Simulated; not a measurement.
# Nb6Si2, r2SCAN: a self-consistent calculation at fixed positions

Program: an electronic-structure code (development build), plane waves with its own PAW datasets. The cell is a known structure type with other elements put in, at an estimated volume. It was generated, and needn't be a real material.

## Input

Lengths are in Å, energies in eV and positions fractional. Keys for the starting density, mixing and convergence are left out.

```yaml
crystal:
  lattice:
    - [5.01518686, 0.0, 0.0]
    - [0.0, 5.01518686, 0.0]
    - [0.0, 0.0, 5.01518686]
  atoms:
    - { symbol: Nb, position: [0.25, 0.0, 0.5] }
    - { symbol: Nb, position: [0.5, 0.75, 0.0] }
    - { symbol: Nb, position: [0.75, 0.0, 0.5] }
    - { symbol: Nb, position: [0.5, 0.25, 0.0] }
    - { symbol: Nb, position: [0.0, 0.5, 0.75] }
    - { symbol: Nb, position: [0.0, 0.5, 0.25] }
    - { symbol: Si, position: [0.0, 0.0, 0.0] }
    - { symbol: Si, position: [0.5, 0.5, 0.5] }
kpoints:
  mp_grid: { grid: [4, 4, 4], shift: [0.0, 0.0, 0.0] }
magnetization:
  spin_polarized: false
scf:
  occupations: { method: fermi_dirac }
  lower_state_search: "off"
hamiltonian:
  pseudopotentials: { kind: paw }
  xc: r2scan
basis:
  ecutwfc: 500
```

## Result

- Free energy: -28663.2340 eV per cell, -3582.9043 eV per atom (its zero depends on the PAW datasets)
- Energy extrapolated to zero smearing: -28663.1192 eV per cell
- Valence electrons: 86
- k-points at the start of the run: 10
- Spin: not polarised

Electrons near each atom are the smooth valence density's integral over a sphere (radii in Å: Nb 1.40, Si 1.40). The spheres may overlap, only waves up to 11 Å⁻¹ are summed, and the values aren't ionic charges.

| Atom | Electrons |
|---|---|
| Nb 1 | 11.70 |
| Nb 2 | 11.70 |
| Nb 3 | 11.70 |
| Nb 4 | 11.70 |
| Nb 5 | 11.70 |
| Nb 6 | 11.70 |
| Si 7 | 3.69 |
| Si 8 | 3.69 |

Long-wave Fourier components of the smooth valence density, as its integral over the cell times exp(-iG·r), in electrons:

| h k l | d, Å | Re | Im |
|---|---|---|---|
| 0 1 1 | 3.546 | -12.9 | 0.00 |
| 0 1 -1 | 3.546 | -12.9 | 0.00 |
| 1 0 1 | 3.546 | -12.9 | 0.00 |
| 1 0 -1 | 3.546 | -12.9 | 0.00 |
| 1 1 0 | 3.546 | -12.9 | 0.00 |
| 1 -1 0 | 3.546 | -12.9 | 0.00 |
| 0 0 2 | 2.508 | 11.9 | 0.00 |
| 0 2 0 | 2.508 | 11.9 | 0.00 |
| 2 0 0 | 2.508 | 11.9 | 0.00 |
| 0 1 2 | 2.243 | 18.1 | 0.00 |
| 0 1 -2 | 2.243 | 18.1 | 0.00 |
| 0 2 1 | 2.243 | -18.1 | 0.00 |
| 0 2 -1 | 2.243 | -18.1 | 0.00 |
| 1 0 2 | 2.243 | -18.1 | 0.00 |

This state isn't known to be the ground state.
